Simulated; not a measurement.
# GeI4, ωPBEh: a self-consistent calculation at fixed positions

Program: an electronic-structure code (development build), plane waves with its own PAW datasets. The cell is a known structure type with other elements put in, at an estimated volume, with no exact symmetry. It was generated, and needn't be a real material.

## Input

Lengths are in Å, energies in eV and positions fractional. Keys for the starting density, mixing and convergence are left out.

```yaml
crystal:
  lattice:
    - [5.91067534, 0.08471009, -0.0411012]
    - [0.08471009, 5.97234896, 0.00393514]
    - [-0.0411012, 0.00393514, 5.97008926]
  atoms:
    - { symbol: Ge, position: [0.029293, 0.032133, 0.034072] }
    - { symbol: I, position: [0.247795, 0.232757, 0.207161] }
    - { symbol: I, position: [0.741999, 0.728197, 0.251495] }
    - { symbol: I, position: [0.222154, 0.775427, 0.769877] }
    - { symbol: I, position: [0.737667, 0.239037, 0.679014] }
kpoints:
  mp_grid: { grid: [2, 2, 2], shift: [0, 0, 0] }
magnetization:
  spin_polarized: false
scf:
  occupations: { method: fermi_dirac }
hamiltonian:
  pseudopotentials: { kind: paw }
  xc: wpbeh
basis:
  ecutwfc: 420
```

## Result

The hybrid ran on the mesh above. Its free energy and density were then corrected to a 3×3×3 mesh, by adding the change that a PBE run showed between the two meshes.

- Free energy: -34349.6797 eV per cell, -6869.9359 eV per atom (its zero depends on the PAW datasets)
- Valence electrons: 82
- k-points at the start of the run: 8
- Spin: not polarised

Electrons near each atom are the smooth valence density's integral over a sphere (radii in Å: Ge 1.40, I 1.40). The spheres may overlap, only waves up to 11 Å⁻¹ are summed, and the values aren't ionic charges.

| Atom | Electrons |
|---|---|
| Ge 1 | 13.32 |
| I 2 | 15.39 |
| I 3 | 14.99 |
| I 4 | 15.10 |
| I 5 | 15.02 |

Long-wave Fourier components of the smooth valence density, as its integral over the cell times exp(-iG·r), in electrons:

| h k l | d, Å | Re | Im |
|---|---|---|---|
| 0 1 0 | 5.971 | 15.0 | -2.52 |
| 0 0 1 | 5.970 | 11.3 | -3.37 |
| 1 0 0 | 5.909 | 13.0 | -1.83 |
| 1 1 0 | 4.261 | 10.3 | -6.19 |
| 1 0 -1 | 4.229 | 10.3 | -12.0 |
| 0 1 1 | 4.225 | 9.82 | 2.29 |
| 0 1 -1 | 4.218 | 11.6 | 0.57 |
| 1 0 1 | 4.171 | 12.2 | -13.2 |
| 1 -1 0 | 4.141 | 11.4 | -6.38 |
| 1 1 -1 | 3.483 | 9.05 | -46.3 |
| 1 1 1 | 3.454 | -2.88 | 36.3 |
| 1 -1 -1 | 3.420 | 14.5 | 44.0 |
| 1 -1 1 | 3.385 | 18.2 | -44.9 |
| 0 2 0 | 2.985 | -30.1 | -6.85 |

This state isn't known to be the ground state.
